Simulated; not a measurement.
# YSe, r2SCAN: a self-consistent calculation at fixed positions

Program: an electronic-structure code (development build), plane waves with its own PAW datasets. The cell is a known structure type with other elements put in, at an estimated volume, with no exact symmetry. It was generated, and needn't be a real material.

## Input

Lengths are in Å, energies in eV and positions fractional. Keys for the starting density, mixing and convergence are left out.

```yaml
crystal:
  lattice:
    - [-0.03902697, 3.19467113, 3.02527603]
    - [3.14625893, -0.11741459, 3.10366365]
    - [3.04780018, 3.1746, -0.01895584]
  atoms:
    - { symbol: "Y", position: [0.999803, 0.008962, 0.988503] }
    - { symbol: Se, position: [0.211874, 0.244875, 0.278646] }
kpoints:
  mp_grid: { grid: [5, 5, 5], shift: [0.5, 0.0, 0.0] }
magnetization:
  spin_polarized: false
scf:
  occupations: { method: fermi_dirac }
  lower_state_search: "off"
hamiltonian:
  pseudopotentials: { kind: paw }
  xc: r2scan
basis:
  ecutwfc: 500
```

## Result

- Free energy: -9340.8350 eV per cell, -4670.4175 eV per atom (its zero depends on the PAW datasets)
- Energy extrapolated to zero smearing: -9340.8174 eV per cell
- Valence electrons: 27
- k-points at the start of the run: 63
- Spin: not polarised

Electrons near each atom are the smooth valence density's integral over a sphere (radii in Å: Y 1.40, Se 1.40). The spheres may overlap, only waves up to 11 Å⁻¹ are summed, and the values aren't ionic charges.

| Atom | Electrons |
|---|---|
| Y 1 | 8.92 |
| Se 2 | 15.32 |

Long-wave Fourier components of the smooth valence density, as its integral over the cell times exp(-iG·r), in electrons:

| h k l | d, Å | Re | Im |
|---|---|---|---|
| 0 1 0 | 3.740 | 6.89 | -12.7 |
| 1 0 0 | 3.617 | 9.21 | -11.8 |
| 0 0 1 | 3.589 | 4.04 | -11.5 |
| 1 1 1 | 3.563 | 5.09 | 12.1 |
| 1 0 1 | 3.240 | -5.88 | -0.27 |
| 0 1 1 | 3.114 | -5.70 | 1.74 |
| 1 1 0 | 3.072 | -5.38 | -3.31 |
| 1 -1 0 | 2.295 | 12.4 | 2.04 |
| 0 1 -1 | 2.264 | 12.1 | 1.40 |
| 1 2 1 | 2.207 | 12.0 | 0.94 |
| 1 1 2 | 2.199 | 11.8 | -0.44 |
| 2 1 1 | 2.196 | 11.5 | 2.84 |
| 1 0 -1 | 2.167 | 11.0 | 3.19 |
| 1 -1 1 | 1.981 | 2.98 | -7.27 |

This state isn't known to be the ground state.
